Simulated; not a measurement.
# CF2H2, PBE: a self-consistent calculation at fixed positions

Program: an electronic-structure code (development build), plane waves with its own PAW datasets. The system is an isolated atom, molecule or cluster in a periodic box.

## Input

Lengths are in Å, energies in eV and positions fractional. Keys for the starting density, mixing and convergence are left out.

```yaml
crystal:
  lattice:
    - [10.937084, 0.0, 0.0]
    - [0.0, 11.212618, 0.0]
    - [0.0, 0.0, 11.326674]
  atoms:
    - { symbol: C, position: [0.512762875, 0.49608339, 0.477513025] }
    - { symbol: F, position: [0.493367399, 0.534351346, 0.586697429] }
    - { symbol: H, position: [0.567077734, 0.417506754, 0.479135435] }
    - { symbol: F, position: [0.571975152, 0.582493246, 0.413302571] }
    - { symbol: H, position: [0.428024848, 0.475344727, 0.4352534] }
kpoints:
  mp_grid: { grid: [1, 1, 1], shift: [0.0, 0.0, 0.0] }
magnetization:
  spin_polarized: false
scf:
  occupations: { method: fermi_dirac }
  lower_state_search: "off"
hamiltonian:
  pseudopotentials: { kind: paw }
  xc: pbe
basis:
  ecutwfc: 420
```

## Result

- Free energy: -1898.6451 eV per cell, -379.7290 eV per atom (its zero depends on the PAW datasets)
- Energy extrapolated to zero smearing: -1898.6451 eV per cell
- Valence electrons: 20
- k-points at the start of the run: 1
- Spin: not polarised

Electrons near each atom are the smooth valence density's integral over a sphere (radii in Å: C 1.06, F 0.96, H 0.66). The spheres may overlap, only waves up to 11 Å⁻¹ are summed, and the values aren't ionic charges.

| Atom | Electrons |
|---|---|
| C 1 | 5.35 |
| F 2 | 6.87 |
| H 3 | 0.93 |
| F 4 | 6.82 |
| H 5 | 0.93 |

Long-wave Fourier components of the smooth valence density, as its integral over the cell times exp(-iG·r), in electrons:

| h k l | d, Å | Re | Im |
|---|---|---|---|
| 0 0 1 | 11.327 | -17.3 | -1.00 |
| 0 1 0 | 11.213 | -18.3 | 4.31 |
| 1 0 0 | 10.937 | -18.6 | 3.04 |
| 0 1 1 | 7.968 | 16.7 | -2.96 |
| 0 1 -1 | 7.968 | 14.9 | -4.09 |
| 1 0 1 | 7.868 | 17.7 | -2.03 |
| 1 0 -1 | 7.868 | 14.4 | -3.17 |
| 1 1 0 | 7.829 | 15.7 | -6.46 |
| 1 -1 0 | 7.829 | 18.3 | 1.38 |
| 1 1 1 | 6.440 | -15.8 | 5.98 |
| 1 1 -1 | 6.440 | -11.6 | 4.78 |
| 1 -1 1 | 6.440 | -16.5 | -2.01 |
| 1 -1 -1 | 6.440 | -15.1 | -0.05 |
| 0 0 2 | 5.663 | 10.5 | 1.74 |

This state isn't known to be the ground state.
